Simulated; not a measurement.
# W2Rh6, PBE with spin-orbit coupling: a self-consistent calculation at fixed positions

Program: an electronic-structure code (development build), plane waves with its own PAW datasets. The cell is strained, with displaced atoms. It was generated, and needn't be a real material.

## Input

Lengths are in Å, energies in eV and positions fractional. Keys for the starting density, mixing and convergence are left out.

```yaml
crystal:
  lattice:
    - [5.442972, 0.013417, 0.037945]
    - [-2.709867, 4.715764, -0.043536]
    - [0.03027, -0.022626, 4.329057]
  atoms:
    - { symbol: W, position: [0.316379, 0.678705, 0.264357], spin: 1, spin_axis: [0.00699, -0.00523, 0.99996] }
    - { symbol: W, position: [0.673333, 0.347212, 0.769698], spin: 1, spin_axis: [0.00699, -0.00523, 0.99996] }
    - { symbol: Rh, position: [0.85902, 0.680759, 0.221022], spin: 1, spin_axis: [0.00699, -0.00523, 0.99996] }
    - { symbol: Rh, position: [0.1709, 0.865065, 0.731613], spin: 1, spin_axis: [0.00699, -0.00523, 0.99996] }
    - { symbol: Rh, position: [0.333864, 0.190584, 0.222661], spin: 1, spin_axis: [0.00699, -0.00523, 0.99996] }
    - { symbol: Rh, position: [0.167516, 0.313289, 0.710202], spin: 1, spin_axis: [0.00699, -0.00523, 0.99996] }
    - { symbol: Rh, position: [0.808291, 0.129744, 0.273687], spin: 1, spin_axis: [0.00699, -0.00523, 0.99996] }
    - { symbol: Rh, position: [0.66544, 0.797426, 0.755154], spin: 1, spin_axis: [0.00699, -0.00523, 0.99996] }
kpoints:
  mp_grid: { grid: [4, 4, 4], shift: [0.0, 0.5, 0.0] }
magnetization:
  noncollinear: true
  spin_orbit: true
scf:
  occupations: { method: methfessel_paxton, width: 0.2761 }
hamiltonian:
  pseudopotentials: { kind: paw_fr }
  xc: pbe
basis:
  ecutwfc: 420
```

## Result

- Free energy: -59247.6986 eV per cell, -7405.9623 eV per atom (its zero depends on the PAW datasets)
- Energy extrapolated to zero smearing: -59247.6961 eV per cell
- Valence electrons: 130
- k-points at the start of the run: 64
- Spin: spinor wavefunctions, with every site's spin moment under 0.01 μB

Electrons near each atom are the smooth valence density's integral over a sphere (radii in Å: W 1.40, Rh 1.40). The spheres may overlap, only waves up to 11 Å⁻¹ are summed, and the values aren't ionic charges.

| Atom | Electrons |
|---|---|
| W 1 | 12.56 |
| W 2 | 12.61 |
| Rh 3 | 16.76 |
| Rh 4 | 16.74 |
| Rh 5 | 16.71 |
| Rh 6 | 16.70 |
| Rh 7 | 16.59 |
| Rh 8 | 16.69 |

Long-wave Fourier components of the smooth valence density, as the integral over the cell of the density times exp(-iG·r), in electrons:

| h k l | d, Å | Re | Im |
|---|---|---|---|
| 1 0 0 | 4.726 | 4.12 | -0.87 |
| 0 1 0 | 4.722 | 6.06 | 1.31 |
| 1 -1 0 | 4.705 | 10.1 | -3.99 |
| 0 0 1 | 4.329 | -1.37 | 0.02 |
| 1 -1 1 | 3.213 | -0.44 | -1.98 |
| 0 1 -1 | 3.208 | 2.92 | 3.43 |
| 1 0 1 | 3.203 | 2.39 | 2.93 |
| 1 0 -1 | 3.181 | -7.65 | 4.58 |
| 0 1 1 | 3.174 | -5.38 | 0.13 |
| 1 -1 -1 | 3.159 | 4.14 | -11.9 |
| 1 1 0 | 2.731 | -6.94 | 1.38 |
| 2 -1 0 | 2.721 | -6.84 | -3.31 |
| 1 -2 0 | 2.719 | -6.88 | 2.95 |
| 2 0 0 | 2.363 | -31.4 | -0.88 |

This state isn't known to be the ground state.
